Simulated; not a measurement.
# FeO3Pb, PBE +U: a self-consistent calculation at fixed positions

Program: an electronic-structure code (development build), plane waves with its own PAW datasets. The cell is a known structure type with other elements put in, at an estimated volume. It was generated, and needn't be a real material.

## Input

Lengths are in Å, energies in eV and positions fractional. Keys for the starting density, mixing and convergence are left out.

```yaml
crystal:
  lattice:
    - [3.86868436, 0.0, 0.0]
    - [0.0, 3.86868436, 0.0]
    - [0.0, 0.0, 3.86868436]
  symmetry: { detect: false, time_reversal: true }
  atoms:
    - { symbol: Fe, position: [0.0, 0.0, 0.0], spin: 4.0 }
    - { symbol: O, position: [0.5, 0.0, 0.0] }
    - { symbol: O, position: [0.0, 0.5, 0.0] }
    - { symbol: O, position: [0.0, 0.0, 0.5] }
    - { symbol: Pb, position: [0.5, 0.5, 0.5] }
kpoints:
  mp_grid: { grid: [5, 5, 5], shift: [0.5, 0.5, 0.5] }
magnetization:
  spin_polarized: true
scf:
  occupations: { method: fermi_dirac, width: 0.0417 }
hamiltonian:
  pseudopotentials: { kind: paw }
  xc: pbe
  hubbard:
    projectors: all-electron-ortho-atomic
    sites: [{ species: Fe, l: d, u_eff: 1.84 }]
basis:
  ecutwfc: 420
```

## Result

- Free energy: -18086.0902 eV per cell, -3617.2180 eV per atom (its zero depends on the PAW datasets)
- Energy extrapolated to zero smearing: -18086.0878 eV per cell
- Valence electrons: 48
- k-points at the start of the run: 63
- Spin: collinear
- Total spin moment of the cell: about 4.0 μB

Electrons near each atom are the smooth valence density's integral over a sphere (radii in Å: Fe 1.40, O 0.95, Pb 1.40). The spheres may overlap, only waves up to 11 Å⁻¹ are summed, and the values aren't ionic charges. The spin moments are the program's own, from other spheres that don't overlap.

| Atom | Electrons | Spin moment, μB |
|---|---|---|
| Fe 1 | 16.47 | 3.16 |
| O 2 | 5.65 | 0.15 |
| O 3 | 5.65 | 0.15 |
| O 4 | 5.65 | 0.15 |
| Pb 5 | 11.79 | 0.03 |

Eigenvalues of the Hubbard occupation matrices (spin up; spin down):

- Fe 1 3d: 0.83 0.83 1.00 1.00 1.00; 0.23 0.23 0.23 0.31 0.31

Long-wave Fourier components of the smooth valence density, as the integral over the cell of the density times exp(-iG·r), in electrons:

| h k l | d, Å | Re | Im |
|---|---|---|---|
| 0 0 1 | 3.869 | 8.39 | 0.00 |
| 0 1 0 | 3.869 | 8.39 | 0.00 |
| 1 0 0 | 3.869 | 8.39 | 0.00 |
| 0 1 1 | 2.736 | 13.1 | 0.00 |
| 0 1 -1 | 2.736 | 13.1 | 0.00 |
| 1 0 1 | 2.736 | 13.1 | 0.00 |
| 1 0 -1 | 2.736 | 13.1 | 0.00 |
| 1 1 0 | 2.736 | 13.1 | 0.00 |
| 1 -1 0 | 2.736 | 13.1 | 0.00 |
| 1 1 1 | 2.234 | -6.38 | 0.00 |
| 1 1 -1 | 2.234 | -6.38 | 0.00 |
| 1 -1 1 | 2.234 | -6.38 | 0.00 |
| 1 -1 -1 | 2.234 | -6.38 | 0.00 |
| 0 0 2 | 1.934 | 20.7 | 0.00 |

This state isn't known to be the ground state.
